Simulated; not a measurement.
# Sn2DyNi2, a composed functional: a self-consistent calculation at fixed positions

Program: an electronic-structure code (development build), plane waves with its own PAW datasets. The cell is a known structure type with other elements put in, then strained and with its atoms displaced. It was generated, and needn't be a real material.

## Input

Lengths are in Å, energies in eV and positions fractional. Keys for the starting density, mixing and convergence are left out.

```yaml
crystal:
  lattice:
    - [0.026566, 4.294886, 0.009844]
    - [4.256763, 0.026566, -0.002405]
    - [2.144411, 2.149483, -4.851519]
  atoms:
    - { symbol: Sn, position: [0.385512, 0.383123, 0.229905] }
    - { symbol: Sn, position: [0.601872, 0.661453, 0.781286] }
    - { symbol: Dy, position: [0.94281, 0.010132, 0.061089] }
    - { symbol: Ni, position: [0.776707, 0.309236, 0.546334] }
    - { symbol: Ni, position: [0.229631, 0.738125, 0.521138] }
kpoints:
  mp_grid: { grid: [5, 5, 4], shift: [0.0, 0.5, 0.0] }
magnetization:
  spin_polarized: false
scf:
  occupations: { method: fermi_dirac }
  lower_state_search: "off"
hamiltonian:
  pseudopotentials: { kind: paw }
  xc: { exchange: { pbe: 0.71, rpw86: 0.29 }, correlation: pbe }
basis:
  ecutwfc: 420
```

## Result

- Free energy: -34391.8384 eV per cell, -6878.3677 eV per atom (its zero depends on the PAW datasets)
- Energy extrapolated to zero smearing: -34391.4199 eV per cell
- Valence electrons: 84
- k-points at the start of the run: 51
- Spin: not polarised

Electrons near each atom are the smooth valence density's integral over a sphere (radii in Å: Sn 1.40, Dy 1.40, Ni 1.38). The spheres may overlap, only waves up to 11 Å⁻¹ are summed, and the values aren't ionic charges.

| Atom | Electrons |
|---|---|
| Sn 1 | 12.92 |
| Sn 2 | 13.01 |
| Dy 3 | 17.96 |
| Ni 4 | 17.84 |
| Ni 5 | 17.80 |

Long-wave Fourier components of the smooth valence density, as its integral over the cell times exp(-iG·r), in electrons:

| h k l | d, Å | Re | Im |
|---|---|---|---|
| 0 0 1 | 4.855 | -12.6 | 0.49 |
| 1 0 0 | 3.934 | 2.95 | 4.56 |
| 1 0 1 | 3.921 | -6.62 | 1.17 |
| 0 1 1 | 3.900 | 5.07 | -6.66 |
| 0 1 0 | 3.897 | -4.42 | 1.82 |
| 1 1 1 | 3.042 | 5.99 | 5.89 |
| 1 -1 0 | 3.005 | 0.28 | 4.57 |
| 1 0 -1 | 2.591 | 13.6 | 7.85 |
| 1 1 0 | 2.581 | 34.1 | -0.71 |
| 1 0 2 | 2.579 | 24.7 | -7.95 |
| 0 1 2 | 2.578 | 4.65 | -4.28 |
| 1 1 2 | 2.575 | 32.1 | -17.9 |
| 0 1 -1 | 2.575 | 23.4 | 2.81 |
| 1 -1 -1 | 2.560 | 35.8 | 17.4 |

This state isn't known to be the ground state.
